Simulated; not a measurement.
# CePdGa3, PBE with spin-orbit coupling: a self-consistent calculation at fixed positions

Program: an electronic-structure code (development build), plane waves with its own PAW datasets. The cell is a known structure type with other elements put in, at an estimated volume. It was generated, and needn't be a real material.

## Input

Lengths are in Å, energies in eV and positions fractional. Keys for the starting density, mixing and convergence are left out.

```yaml
crystal:
  lattice:
    - [0.0, 4.28757667, 0.0]
    - [4.28757667, 0.0, 0.0]
    - [2.14378834, 2.14378834, -5.26635188]
  atoms:
    - { symbol: Ce, position: [0.1365, 0.1365, 0.727], spin: 1, spin_axis: [0.0, 1.0, 0.0] }
    - { symbol: Pd, position: [0.5221, 0.5221, 0.9558], spin: 1, spin_axis: [0.0, 1.0, 0.0] }
    - { symbol: Ga, position: [0.8858, 0.3858, 0.2284] }
    - { symbol: Ga, position: [0.3858, 0.8858, 0.2284] }
    - { symbol: Ga, position: [0.7504, 0.7504, 0.4992] }
kpoints:
  mp_grid: { grid: [5, 5, 4], shift: [0.0, 0.0, 0.0] }
magnetization:
  noncollinear: true
  spin_orbit: true
scf:
  occupations: { method: fermi_dirac, width: 0.0535 }
hamiltonian:
  pseudopotentials: { kind: paw_fr }
  xc: pbe
basis:
  ecutwfc: 420
```

## Result

- Free energy: -24908.9292 eV per cell, -4981.7858 eV per atom (its zero depends on the PAW datasets)
- Energy extrapolated to zero smearing: -24908.8975 eV per cell
- Valence electrons: 69
- k-points at the start of the run: 100
- Spin: spinor wavefunctions
- Total spin moment of the cell: about (0.0, 0.0, 0.3) μB

Electrons near each atom are the smooth valence density's integral over a sphere (radii in Å: Ce 1.40, Pd 1.40, Ga 1.40). The spheres may overlap, only waves up to 11 Å⁻¹ are summed, and the values aren't ionic charges. The spin moments are the program's own, under a smooth weight round each atom that overlaps its neighbours', so an atom can show some of a neighbour's spin and they needn't add up to the total.

| Atom | Electrons | Spin moment (x, y, z), μB |
|---|---|---|
| Ce 1 | 9.28 | 0.01, 0.01, 0.27 |
| Pd 2 | 17.51 | 0.00, 0.00, -0.01 |
| Ga 3 | 12.16 | 0.00, 0.00, -0.01 |
| Ga 4 | 12.16 | 0.00, 0.00, -0.01 |
| Ga 5 | 12.36 | 0.00, 0.00, 0.00 |

Long-wave Fourier components of the smooth valence density, as its integral over the cell times exp(-iG·r), in electrons:

| h k l | d, Å | Re | Im |
|---|---|---|---|
| 0 0 1 | 5.266 | 5.43 | -9.81 |
| 0 1 0 | 3.971 | -9.44 | 7.28 |
| 1 0 0 | 3.971 | -9.44 | 7.28 |
| 0 1 1 | 3.971 | -9.44 | -7.28 |
| 1 0 1 | 3.971 | -9.44 | -7.28 |
| 1 1 1 | 3.032 | 7.12 | 0.00 |
| 1 -1 0 | 3.032 | 7.12 | 0.00 |
| 0 1 2 | 2.716 | -13.0 | 6.30 |
| 0 1 -1 | 2.716 | -13.0 | -6.30 |
| 1 0 2 | 2.716 | -13.0 | 6.30 |
| 1 0 -1 | 2.716 | -13.0 | -6.30 |
| 0 0 2 | 2.633 | -2.33 | 0.07 |
| 1 1 0 | 2.627 | -1.26 | -22.9 |
| 1 1 2 | 2.627 | -1.26 | 22.9 |

This state isn't known to be the ground state. An open f shell has many self-consistent states, and a run often ends in a higher one.
